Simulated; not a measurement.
# TlAuAl2, a composed functional: a self-consistent calculation at fixed positions

Program: an electronic-structure code (development build), plane waves with its own PAW datasets. The cell is a known structure type with other elements put in, at an estimated volume. It was generated, and needn't be a real material.

## Input

Lengths are in Å, energies in eV and positions fractional. Keys for the starting density, mixing and convergence are left out.

```yaml
crystal:
  lattice:
    - [1.8367, 3.181253, 0.0]
    - [-1.8367, 3.181253, 0.0]
    - [0.0, -2.120835, 6.525558]
  atoms:
    - { symbol: Tl, position: [0.5, 0.5, 0.5] }
    - { symbol: Au, position: [0.0, 0.0, 0.0] }
    - { symbol: Al, position: [0.2624, 0.2624, 0.7872] }
    - { symbol: Al, position: [0.7376, 0.7376, 0.2128] }
kpoints:
  mp_grid: { grid: [6, 6, 3], shift: [0.0, 0.0, 0.0] }
magnetization:
  spin_polarized: false
scf:
  occupations: { method: methfessel_paxton, width: 0.0336 }
  lower_state_search: "off"
hamiltonian:
  pseudopotentials: { kind: paw }
  xc: { exchange: r2scan, correlation: pbe }
basis:
  ecutwfc: 500
```

## Result

- Free energy: -25698.3386 eV per cell, -6424.5847 eV per atom (its zero depends on the PAW datasets)
- Energy extrapolated to zero smearing: -25698.3384 eV per cell
- Valence electrons: 38
- k-points at the start of the run: 34
- Spin: not polarised

Electrons near each atom are the smooth valence density's integral over a sphere (radii in Å: Tl 1.40, Au 1.40, Al 1.40). The spheres may overlap, only waves up to 11 Å⁻¹ are summed, and the values aren't ionic charges.

| Atom | Electrons |
|---|---|
| Tl 1 | 11.45 |
| Au 2 | 18.20 |
| Al 3 | 2.22 |
| Al 4 | 2.22 |

Long-wave Fourier components of the smooth valence density, as its integral over the cell times exp(-iG·r), in electrons:

| h k l | d, Å | Re | Im |
|---|---|---|---|
| 0 0 1 | 6.526 | 6.83 | 0.00 |
| 0 0 2 | 3.263 | 18.9 | 0.00 |
| 0 1 0 | 3.140 | 4.86 | 0.00 |
| 1 0 0 | 3.140 | 4.86 | 0.00 |
| 1 1 -1 | 3.140 | 4.85 | 0.00 |
| 0 1 -1 | 3.026 | 17.8 | 0.00 |
| 1 0 -1 | 3.026 | 17.8 | 0.00 |
| 1 1 0 | 3.026 | 17.8 | 0.00 |
| 0 1 1 | 2.667 | 16.8 | 0.00 |
| 1 0 1 | 2.667 | 16.8 | 0.00 |
| 1 1 -2 | 2.667 | 16.8 | 0.00 |
| 0 1 -2 | 2.469 | 4.04 | 0.00 |
| 1 0 -2 | 2.469 | 4.04 | 0.00 |
| 1 1 1 | 2.469 | 4.03 | 0.00 |

This state isn't known to be the ground state.
